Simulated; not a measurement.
# FeSe, PBEsol: a self-consistent calculation at fixed positions

Program: an electronic-structure code (development build), plane waves with its own PAW datasets. The cell is a known structure type with other elements put in, at an estimated volume. It was generated, and needn't be a real material.

## Input

Lengths are in Å, energies in eV and positions fractional. Keys for the starting density, mixing and convergence are left out.

```yaml
crystal:
  lattice:
    - [3.325276, 0.0, 0.0]
    - [0.0, 3.325276, 0.0]
    - [0.0, 0.0, 3.325276]
  atoms:
    - { symbol: Fe, position: [0.0, 0.0, 0.0] }
    - { symbol: Se, position: [0.5, 0.5, 0.5] }
kpoints:
  mp_grid: { grid: [5, 5, 5], shift: [0.5, 0.5, 0.5] }
magnetization:
  spin_polarized: false
scf:
  occupations: { method: gaussian, width: 0.0353 }
  lower_state_search: "off"
hamiltonian:
  pseudopotentials: { kind: paw }
  xc: pbesol
basis:
  ecutwfc: 420
```

## Result

- Free energy: -9871.2450 eV per cell, -4935.6225 eV per atom (its zero depends on the PAW datasets)
- Energy extrapolated to zero smearing: -9871.2420 eV per cell
- Valence electrons: 32
- k-points at the start of the run: 10
- Spin: not polarised

Electrons near each atom are the smooth valence density's integral over a sphere (radii in Å: Fe 1.40, Se 1.40). The spheres may overlap, only waves up to 11 Å⁻¹ are summed, and the values aren't ionic charges.

| Atom | Electrons |
|---|---|
| Fe 1 | 15.01 |
| Se 2 | 14.73 |

Long-wave Fourier components of the smooth valence density, as the integral over the cell of the density times exp(-iG·r), in electrons:

| h k l | d, Å | Re | Im |
|---|---|---|---|
| 0 0 1 | 3.325 | 0.52 | 0.00 |
| 0 1 0 | 3.325 | 0.52 | 0.00 |
| 1 0 0 | 3.325 | 0.52 | 0.00 |
| 0 1 1 | 2.351 | 18.7 | 0.00 |
| 0 1 -1 | 2.351 | 18.7 | 0.00 |
| 1 0 1 | 2.351 | 18.7 | 0.00 |
| 1 0 -1 | 2.351 | 18.7 | 0.00 |
| 1 1 0 | 2.351 | 18.7 | 0.00 |
| 1 -1 0 | 2.351 | 18.7 | 0.00 |
| 1 1 1 | 1.920 | 0.65 | 0.00 |
| 1 1 -1 | 1.920 | 0.65 | 0.00 |
| 1 -1 1 | 1.920 | 0.65 | 0.00 |
| 1 -1 -1 | 1.920 | 0.65 | 0.00 |
| 0 0 2 | 1.663 | 13.2 | 0.00 |

This state isn't known to be the ground state. Spin polarisation was switched off, and a magnetic state may lie much lower.
